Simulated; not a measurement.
# AgSm, a composed functional +U: a self-consistent calculation at fixed positions

Program: an electronic-structure code (development build), plane waves with its own PAW datasets. The cell is a slab in vacuum. It was generated, and needn't be a real material.

## Input

Lengths are in Å, energies in eV and positions fractional. Keys for the starting density, mixing and convergence are left out.

```yaml
crystal:
  lattice:
    - [5.223904, 0.0, 0.0]
    - [-0.005898, -3.67405, 0.0]
    - [0.0, 0.0, 17.04153426]
  atoms:
    - { symbol: Ag, position: [0.197503, 0.893532, 0.49878138], spin: 0.0 }
    - { symbol: Sm, position: [0.755238, 0.490944, 0.50121862], spin: 5.0 }
kpoints:
  mp_grid: { grid: [4, 5, 1], shift: [0.0, 0.5, 0.0] }
magnetization:
  spin_polarized: true
scf:
  occupations: { method: cold, width: 0.0177 }
hamiltonian:
  pseudopotentials: { kind: paw }
  xc: { exchange: { slater: 0.71, rpw86: 0.29 }, correlation: pbe }
  hubbard:
    projectors: all-electron-ortho-atomic
    sites: [{ species: Sm, l: f, u: 5.44, j: 0.88 }]
efield:
  axis: 3
  dipole_correction: true
basis:
  ecutwfc: 420
```

## Result

- Free energy: -15541.8052 eV per cell, -7770.9026 eV per atom (its zero depends on the PAW datasets)
- Energy extrapolated to zero smearing: -15541.8053 eV per cell
- Valence electrons: 35
- k-points at the start of the run: 11
- Spin: collinear
- Total spin moment of the cell: about 6.7 μB

Electrons near each atom are the smooth valence density's integral over a sphere (radii in Å: Ag 1.40, Sm 1.40). The spheres may overlap, only waves up to 11 Å⁻¹ are summed, and the values aren't ionic charges. The spin moments are the program's own, from other spheres that don't overlap.

| Atom | Electrons | Spin moment, μB |
|---|---|---|
| Ag 1 | 18.02 | 0.02 |
| Sm 2 | 13.81 | 5.90 |

Eigenvalues of the Hubbard occupation matrices (spin up; spin down):

- Sm 2 4f: 0.00 0.98 0.98 0.99 0.99 0.99 1.00; 0.00 0.00 0.00 0.00 0.00 0.00 0.00

Long-wave Fourier components of the smooth valence density, as its integral over the cell times exp(-iG·r), in electrons:

| h k l | d, Å | Re | Im |
|---|---|---|---|
| 0 0 1 | 17.041 | -34.4 | -0.03 |
| 0 0 2 | 8.521 | 32.6 | 0.05 |
| 0 0 3 | 5.681 | -30.0 | -0.08 |
| 1 0 0 | 5.224 | 5.79 | -3.25 |
| 1 0 1 | 4.995 | -5.92 | 3.18 |
| 1 0 -1 | 4.995 | -5.50 | 3.26 |
| 1 0 2 | 4.454 | 5.88 | -3.07 |
| 1 0 -2 | 4.454 | 5.08 | -3.22 |
| 0 0 4 | 4.260 | 27.0 | 0.11 |
| 1 0 3 | 3.845 | -5.69 | 2.94 |
| 1 0 -3 | 3.845 | -4.57 | 3.16 |
| 0 1 0 | 3.674 | 1.01 | 8.30 |
| 0 1 1 | 3.591 | -0.93 | -8.36 |
| 0 1 -1 | 3.591 | -1.07 | -8.04 |

This state isn't known to be the ground state. An open f shell has many self-consistent states, and a run often ends in a higher one.
